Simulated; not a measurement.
# Sn2H8, a composed functional: a self-consistent calculation at fixed positions

Program: an electronic-structure code (development build), plane waves with its own PAW datasets. The cell is strained, with displaced atoms. It was generated, and needn't be a real material.

## Input

Lengths are in Å, energies in eV and positions fractional. Keys for the starting density, mixing and convergence are left out.

```yaml
crystal:
  lattice:
    - [-0.019014, 4.589904, 0.096042]
    - [4.334392, -2.313505, -0.053706]
    - [-0.149036, 2.134286, -7.543458]
  atoms:
    - { symbol: Sn, position: [0.958859, 0.764509, 0.740976] }
    - { symbol: Sn, position: [0.034678, 0.229445, 0.249586] }
    - { symbol: H, position: [0.005612, 0.444045, 0.789834] }
    - { symbol: H, position: [0.300751, 0.061608, 0.690221] }
    - { symbol: H, position: [0.016522, 0.528931, 0.186273] }
    - { symbol: H, position: [0.680435, 0.976079, 0.31743] }
    - { symbol: H, position: [0.753961, 0.628506, 0.576141] }
    - { symbol: H, position: [0.734936, 0.879673, 0.917199] }
    - { symbol: H, position: [0.291186, 0.36213, 0.420624] }
    - { symbol: H, position: [0.361658, 0.143042, 0.069063] }
kpoints:
  mp_grid: { grid: [5, 4, 3], shift: [0.0, 0.0, 0.5] }
magnetization:
  spin_polarized: false
scf:
  occupations: { method: fermi_dirac, width: 0.0102 }
  lower_state_search: "off"
hamiltonian:
  pseudopotentials: { kind: paw }
  xc: { exchange: r2scan, correlation: pbe }
basis:
  ecutwfc: 500
```

## Result

- Free energy: -12201.3944 eV per cell, -1220.1394 eV per atom (its zero depends on the PAW datasets)
- Energy extrapolated to zero smearing: -12201.3944 eV per cell
- Valence electrons: 36
- k-points at the start of the run: 31
- Spin: not polarised

Electrons near each atom are the smooth valence density's integral over a sphere (radii in Å: Sn 1.40, H 0.66). The spheres may overlap, only waves up to 11 Å⁻¹ are summed, and the values aren't ionic charges.

| Atom | Electrons |
|---|---|
| Sn 1 | 12.67 |
| Sn 2 | 12.56 |
| H 3 | 0.64 |
| H 4 | 0.75 |
| H 5 | 0.69 |
| H 6 | 0.77 |
| H 7 | 0.69 |
| H 8 | 0.67 |
| H 9 | 0.62 |
| H 10 | 0.58 |

Long-wave Fourier components of the smooth valence density, as its integral over the cell times exp(-iG·r), in electrons:

| h k l | d, Å | Re | Im |
|---|---|---|---|
| 0 0 1 | 7.587 | -0.79 | 0.12 |
| 0 1 0 | 4.324 | 2.21 | -0.41 |
| 1 -1 0 | 3.958 | 7.01 | -0.20 |
| 1 0 0 | 3.946 | 19.4 | 0.39 |
| 1 -1 1 | 3.900 | 18.1 | 0.97 |
| 1 0 1 | 3.858 | -4.84 | 0.24 |
| 0 0 2 | 3.793 | -19.8 | -1.18 |
| 0 1 -1 | 3.785 | 20.2 | -0.26 |
| 0 1 1 | 3.729 | -18.6 | -0.87 |
| 1 0 -1 | 3.227 | 4.06 | -0.42 |
| 1 -1 -1 | 3.216 | -18.1 | 0.18 |
| 1 -1 2 | 3.125 | -7.35 | -0.35 |
| 1 0 2 | 3.088 | -18.0 | -1.20 |
| 0 1 -2 | 2.876 | -2.42 | -0.15 |

This state isn't known to be the ground state.
